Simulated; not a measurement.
# O8Fe4Re2, PBEsol: a self-consistent calculation at fixed positions

Program: an electronic-structure code (development build), plane waves with its own PAW datasets. The cell is a known structure type with other elements put in, at an estimated volume. It was generated, and needn't be a real material.

## Input

Lengths are in Å, energies in eV and positions fractional. Keys for the starting density, mixing and convergence are left out.

```yaml
crystal:
  lattice:
    - [0.0, 4.29524005, 4.29524005]
    - [4.29524005, 0.0, 4.29524005]
    - [4.29524005, 4.29524005, 0.0]
  atoms:
    - { symbol: O, position: [0.2639, 0.2639, 0.2639] }
    - { symbol: O, position: [0.2917, 0.7361, 0.7361] }
    - { symbol: O, position: [0.2639, 0.2639, 0.7083] }
    - { symbol: O, position: [0.7361, 0.2917, 0.7361] }
    - { symbol: O, position: [0.7083, 0.2639, 0.2639] }
    - { symbol: O, position: [0.7361, 0.7361, 0.7361] }
    - { symbol: O, position: [0.2639, 0.7083, 0.2639] }
    - { symbol: O, position: [0.7361, 0.7361, 0.2917] }
    - { symbol: Fe, position: [0.5, 0.5, 0.5] }
    - { symbol: Fe, position: [0.0, 0.5, 0.5] }
    - { symbol: Fe, position: [0.5, 0.5, 0.0] }
    - { symbol: Fe, position: [0.5, 0.0, 0.5] }
    - { symbol: Re, position: [0.125, 0.125, 0.125] }
    - { symbol: Re, position: [0.875, 0.875, 0.875] }
kpoints:
  mp_grid: { grid: [4, 4, 4], shift: [0.0, 0.0, 0.0] }
magnetization:
  spin_polarized: false
scf:
  occupations: { method: fermi_dirac, width: 0.0674 }
  lower_state_search: "off"
hamiltonian:
  pseudopotentials: { kind: paw }
  xc: pbesol
basis:
  ecutwfc: 420
```

## Result

- Free energy: -43744.3348 eV per cell, -3124.5953 eV per atom (its zero depends on the PAW datasets)
- Energy extrapolated to zero smearing: -43744.1708 eV per cell
- Valence electrons: 142
- k-points at the start of the run: 8
- Spin: not polarised

Electrons near each atom are the smooth valence density's integral over a sphere (radii in Å: O 0.95, Fe 1.40, Re 1.40). The spheres may overlap, only waves up to 11 Å⁻¹ are summed, and the values aren't ionic charges.

| Atom | Electrons |
|---|---|
| O 1 | 5.62 |
| O 2 | 5.62 |
| O 3 | 5.62 |
| O 4 | 5.62 |
| O 5 | 5.62 |
| O 6 | 5.62 |
| O 7 | 5.62 |
| O 8 | 5.62 |
| Fe 9 | 16.07 |
| Fe 10 | 16.07 |
| Fe 11 | 16.07 |
| Fe 12 | 16.07 |
| Re 13 | 13.55 |
| Re 14 | 13.55 |

Long-wave Fourier components of the smooth valence density, as its integral over the cell times exp(-iG·r), in electrons:

| h k l | d, Å | Re | Im |
|---|---|---|---|
| 0 0 1 | 4.960 | -16.9 | 0.00 |
| 0 1 0 | 4.960 | -16.9 | 0.00 |
| 1 0 0 | 4.960 | -16.9 | 0.00 |
| 1 1 1 | 4.960 | 16.9 | 0.00 |
| 0 1 -1 | 3.037 | 17.5 | 0.00 |
| 1 0 -1 | 3.037 | 17.5 | 0.00 |
| 1 1 2 | 3.037 | -17.5 | 0.00 |
| 1 2 1 | 3.037 | -17.5 | 0.00 |
| 1 -1 0 | 3.037 | 17.5 | 0.00 |
| 2 1 1 | 3.037 | -17.5 | 0.00 |
| 1 1 -1 | 2.590 | 29.2 | 0.00 |
| 1 2 0 | 2.590 | -29.2 | 0.00 |
| 2 1 0 | 2.590 | -29.2 | 0.00 |
| 2 2 1 | 2.590 | -29.2 | 0.00 |

This state isn't known to be the ground state.
